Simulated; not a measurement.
# Lu4Ga4Mg2, PBE: a self-consistent calculation at fixed positions

Program: an electronic-structure code (development build), plane waves with its own PAW datasets. The cell is disordered. It was generated, and needn't be a real material.

## Input

Lengths are in Å, energies in eV and positions fractional. Keys for the starting density, mixing and convergence are left out.

```yaml
crystal:
  lattice:
    - [6.645178, 0.253559, 1.899434]
    - [-0.727825, 5.430635, -0.126437]
    - [-0.745066, -0.765075, 6.32436]
  atoms:
    - { symbol: Lu, position: [0.157217, 0.841324, 0.963804] }
    - { symbol: Lu, position: [0.503429, 0.046551, 0.257236] }
    - { symbol: Lu, position: [0.044215, 0.840497, 0.482683] }
    - { symbol: Lu, position: [0.496685, 0.587935, 0.547835] }
    - { symbol: Ga, position: [0.491392, 0.100785, 0.727901] }
    - { symbol: Ga, position: [0.161869, 0.337996, 0.360004] }
    - { symbol: Ga, position: [0.774909, 0.661111, 0.167985] }
    - { symbol: Ga, position: [0.902819, 0.241181, 0.120946] }
    - { symbol: Mg, position: [0.140449, 0.310128, 0.76857] }
    - { symbol: Mg, position: [0.453695, 0.489507, 0.010396] }
kpoints:
  mp_grid: { grid: [3, 4, 3], shift: [0.0, 0.0, 0.5] }
magnetization:
  spin_polarized: false
scf:
  occupations: { method: fermi_dirac }
  lower_state_search: "off"
hamiltonian:
  pseudopotentials: { kind: paw }
  xc: pbe
basis:
  ecutwfc: 420
```

## Result

- Free energy: -77909.4184 eV per cell, -7790.9418 eV per atom (its zero depends on the PAW datasets)
- Energy extrapolated to zero smearing: -77909.2923 eV per cell
- Valence electrons: 172
- k-points at the start of the run: 19
- Spin: not polarised

Electrons near each atom are the smooth valence density's integral over a sphere (radii in Å: Lu 1.40, Ga 1.40, Mg 1.40). The spheres may overlap, only waves up to 11 Å⁻¹ are summed, and the values aren't ionic charges.

| Atom | Electrons |
|---|---|
| Lu 1 | 22.94 |
| Lu 2 | 22.88 |
| Lu 3 | 22.82 |
| Lu 4 | 22.89 |
| Ga 5 | 12.04 |
| Ga 6 | 12.18 |
| Ga 7 | 12.15 |
| Ga 8 | 12.08 |
| Mg 9 | 9.19 |
| Mg 10 | 9.14 |

Long-wave Fourier components of the smooth valence density, as its integral over the cell times exp(-iG·r), in electrons:

| h k l | d, Å | Re | Im |
|---|---|---|---|
| 1 0 0 | 6.811 | -8.13 | -27.2 |
| 0 0 1 | 6.296 | -7.67 | -20.6 |
| 0 1 0 | 5.420 | 11.7 | 14.8 |
| 1 0 1 | 4.997 | 27.9 | -0.19 |
| 1 -1 0 | 4.416 | 6.01 | -18.7 |
| 0 1 -1 | 4.357 | 10.7 | 0.06 |
| 1 0 -1 | 4.323 | -7.21 | 4.07 |
| 1 1 0 | 4.085 | 10.5 | 3.12 |
| 1 -1 1 | 3.978 | -21.3 | 1.85 |
| 0 1 1 | 3.897 | 3.35 | -15.8 |
| 1 1 1 | 3.430 | 1.65 | 11.3 |
| 1 1 -1 | 3.424 | 5.09 | -29.6 |
| 2 0 0 | 3.405 | 49.1 | -25.3 |
| 1 -1 -1 | 3.337 | -20.6 | -16.8 |

This state isn't known to be the ground state.
